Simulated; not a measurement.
# Fe2Se8Sc4, r2SCAN: a self-consistent calculation at fixed positions

Program: an electronic-structure code (development build), plane waves with its own PAW datasets. The cell is a known structure type with other elements put in, at an estimated volume. It was generated, and needn't be a real material.

## Input

Lengths are in Å, energies in eV and positions fractional. Keys for the starting density, mixing and convergence are left out.

```yaml
crystal:
  lattice:
    - [0.0, 5.450597, 5.450597]
    - [5.450597, 0.0, 5.450597]
    - [5.450597, 5.450597, 0.0]
  atoms:
    - { symbol: Fe, position: [0.125, 0.125, 0.125] }
    - { symbol: Fe, position: [0.875, 0.875, 0.875] }
    - { symbol: Se, position: [0.2554, 0.2554, 0.2554] }
    - { symbol: Se, position: [0.2662, 0.7446, 0.7446] }
    - { symbol: Se, position: [0.2554, 0.2554, 0.7338] }
    - { symbol: Se, position: [0.7446, 0.2662, 0.7446] }
    - { symbol: Se, position: [0.7338, 0.2554, 0.2554] }
    - { symbol: Se, position: [0.7446, 0.7446, 0.7446] }
    - { symbol: Se, position: [0.2554, 0.7338, 0.2554] }
    - { symbol: Se, position: [0.7446, 0.7446, 0.2662] }
    - { symbol: Sc, position: [0.5, 0.5, 0.5] }
    - { symbol: Sc, position: [0.0, 0.5, 0.5] }
    - { symbol: Sc, position: [0.5, 0.5, 0.0] }
    - { symbol: Sc, position: [0.5, 0.0, 0.5] }
kpoints:
  mp_grid: { grid: [3, 3, 3], shift: [0.0, 0.0, 0.0] }
magnetization:
  spin_polarized: false
scf:
  occupations: { method: methfessel_paxton, width: 0.2241 }
  lower_state_search: "off"
hamiltonian:
  pseudopotentials: { kind: paw }
  xc: r2scan
basis:
  ecutwfc: 500
```

## Result

- Free energy: -61374.4893 eV per cell, -4383.8921 eV per atom (its zero depends on the PAW datasets)
- Energy extrapolated to zero smearing: -61374.4803 eV per cell
- Valence electrons: 204
- k-points at the start of the run: 4
- Spin: not polarised

Electrons near each atom are the smooth valence density's integral over a sphere (radii in Å: Fe 1.40, Se 1.40, Sc 1.40). The spheres may overlap, only waves up to 11 Å⁻¹ are summed, and the values aren't ionic charges.

| Atom | Electrons |
|---|---|
| Fe 1 | 15.36 |
| Fe 2 | 15.36 |
| Se 3 | 15.22 |
| Se 4 | 15.22 |
| Se 5 | 15.22 |
| Se 6 | 15.22 |
| Se 7 | 15.22 |
| Se 8 | 15.22 |
| Se 9 | 15.22 |
| Se 10 | 15.22 |
| Sc 11 | 9.55 |
| Sc 12 | 9.55 |
| Sc 13 | 9.55 |
| Sc 14 | 9.55 |

Long-wave Fourier components of the smooth valence density, as its integral over the cell times exp(-iG·r), in electrons:

| h k l | d, Å | Re | Im |
|---|---|---|---|
| 0 1 0 | 6.294 | -3.90 | 0.00 |
| 1 0 0 | 6.294 | -3.90 | 0.00 |
| 1 1 1 | 6.294 | 3.90 | 0.00 |
| 0 0 1 | 6.294 | -3.90 | 0.00 |
| 1 2 1 | 3.854 | -25.9 | 0.00 |
| 2 1 1 | 3.854 | -25.9 | 0.00 |
| 0 1 -1 | 3.854 | 25.9 | 0.00 |
| 1 0 -1 | 3.854 | 25.9 | 0.00 |
| 1 1 2 | 3.854 | -25.9 | 0.00 |
| 1 -1 0 | 3.854 | 25.9 | 0.00 |
| 0 1 2 | 3.287 | -28.7 | 0.00 |
| 0 2 1 | 3.287 | -28.7 | 0.00 |
| 1 0 2 | 3.287 | -28.7 | 0.00 |
| 1 2 2 | 3.287 | -28.7 | 0.00 |

This state isn't known to be the ground state.
